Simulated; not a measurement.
# TaCuN2, PBE0: a self-consistent calculation at fixed positions

Program: an electronic-structure code (development build), plane waves with its own PAW datasets. The cell is strained, with displaced atoms. It was generated, and needn't be a real material.

## Input

Lengths are in Å, energies in eV and positions fractional. Keys for the starting density, mixing and convergence are left out.

```yaml
crystal:
  lattice:
    - [3.163262, -0.017378, -0.020402]
    - [-1.59668, 2.824786, -0.020808]
    - [-0.027782, -1.943761, 5.995788]
  atoms:
    - { symbol: Ta, position: [0.513028, 0.992918, 0.485808] }
    - { symbol: Cu, position: [0.03351, 0.053145, 0.005179], spin: 1.0 }
    - { symbol: "N", position: [0.15269, 0.309071, 0.339038] }
    - { symbol: "N", position: [0.860127, 0.709963, 0.636123] }
kpoints:
  mp_grid: { grid: [4, 4, 2], shift: [0, 0, 0] }
magnetization:
  spin_polarized: true
scf:
  occupations: { method: gaussian, width: 0.0233 }
hamiltonian:
  pseudopotentials: { kind: paw }
  xc: pbe0
basis:
  ecutwfc: 420
```

## Result

The hybrid ran on the mesh above. Its free energy and density were then corrected to a 7×7×3 mesh, by adding the change that a PBE run showed between the two meshes.

- Free energy: -17323.1084 eV per cell, -4330.7771 eV per atom (its zero depends on the PAW datasets)
- Valence electrons: 42
- k-points at the start of the run: 20
- Spin: collinear, with every site's spin moment under 0.01 μB

Electrons near each atom are the smooth valence density's integral over a sphere (radii in Å: Ta 1.40, Cu 1.40, N 1.02). The spheres may overlap, only waves up to 11 Å⁻¹ are summed, and the values aren't ionic charges.

| Atom | Electrons |
|---|---|
| Ta 1 | 11.89 |
| Cu 2 | 18.37 |
| N 3 | 5.21 |
| N 4 | 5.11 |

Long-wave Fourier components of the smooth valence density, as its integral over the cell times exp(-iG·r), in electrons:

| h k l | d, Å | Re | Im |
|---|---|---|---|
| 0 0 1 | 5.974 | 1.60 | -1.92 |
| 0 0 2 | 2.987 | 18.8 | -0.14 |
| 0 1 -1 | 2.791 | 13.8 | -4.80 |
| 1 -1 0 | 2.738 | 11.9 | 2.54 |
| 1 0 0 | 2.704 | 11.8 | -2.60 |
| 0 1 0 | 2.669 | 16.5 | -4.16 |
| 1 -1 1 | 2.647 | 21.2 | 1.22 |
| 1 0 -1 | 2.641 | 20.6 | -3.55 |
| 0 1 -2 | 2.408 | 12.9 | -3.09 |
| 1 -1 -1 | 2.357 | 11.8 | 1.32 |
| 1 0 1 | 2.318 | 11.6 | -3.25 |
| 1 0 -2 | 2.203 | 3.55 | 0.22 |
| 1 -1 2 | 2.192 | 3.45 | -0.35 |
| 0 1 1 | 2.191 | 4.64 | -5.00 |

This state isn't known to be the ground state.
